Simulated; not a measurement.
# Sc2Co2, PBE: a self-consistent calculation at fixed positions

Program: an electronic-structure code (development build), plane waves with its own PAW datasets. The cell is a known structure type with other elements put in, at an estimated volume. It was generated, and needn't be a real material.

## Input

Lengths are in Å, energies in eV and positions fractional. Keys for the starting density, mixing and convergence are left out.

```yaml
crystal:
  lattice:
    - [3.391359, 0.0, 0.0]
    - [1.69568, -4.932886, 0.0]
    - [0.0, 0.0, -3.772207]
  atoms:
    - { symbol: Sc, position: [0.136, 0.728, 0.75] }
    - { symbol: Sc, position: [0.864, 0.272, 0.25] }
    - { symbol: Co, position: [0.416, 0.168, 0.75] }
    - { symbol: Co, position: [0.584, 0.832, 0.25] }
kpoints:
  mp_grid: { grid: [6, 4, 5], shift: [0.5, 0.0, 0.0] }
magnetization:
  spin_polarized: false
scf:
  occupations: { method: fermi_dirac }
  lower_state_search: "off"
hamiltonian:
  pseudopotentials: { kind: paw }
  xc: pbe
basis:
  ecutwfc: 420
```

## Result

- Free energy: -14524.6995 eV per cell, -3631.1749 eV per atom (its zero depends on the PAW datasets)
- Energy extrapolated to zero smearing: -14524.6365 eV per cell
- Valence electrons: 56
- k-points at the start of the run: 36
- Spin: not polarised

Electrons near each atom are the smooth valence density's integral over a sphere (radii in Å: Sc 1.40, Co 1.39). The spheres may overlap, only waves up to 11 Å⁻¹ are summed, and the values aren't ionic charges.

| Atom | Electrons |
|---|---|
| Sc 1 | 9.80 |
| Sc 2 | 9.80 |
| Co 3 | 16.84 |
| Co 4 | 16.84 |

Long-wave Fourier components of the smooth valence density, as the integral over the cell of the density times exp(-iG·r), in electrons:

| h k l | d, Å | Re | Im |
|---|---|---|---|
| 0 1 0 | 4.933 | 12.5 | 0.00 |
| 1 0 0 | 3.207 | -13.8 | 0.00 |
| 1 1 0 | 3.207 | -13.8 | 0.00 |
| 0 1 1 | 2.997 | 9.46 | 0.00 |
| 0 1 -1 | 2.997 | -9.46 | 0.00 |
| 0 2 0 | 2.466 | -21.7 | 0.00 |
| 1 0 1 | 2.443 | 19.1 | 0.00 |
| 1 0 -1 | 2.443 | -19.1 | 0.00 |
| 1 1 1 | 2.443 | -19.1 | 0.00 |
| 1 1 -1 | 2.443 | 19.1 | 0.00 |
| 1 2 0 | 2.361 | -8.12 | 0.00 |
| 1 -1 0 | 2.361 | -8.12 | 0.00 |
| 0 2 1 | 2.064 | 19.1 | 0.00 |
| 0 2 -1 | 2.064 | -19.1 | 0.00 |

This state isn't known to be the ground state. Spin polarisation was switched off, and a magnetic state may lie much lower.
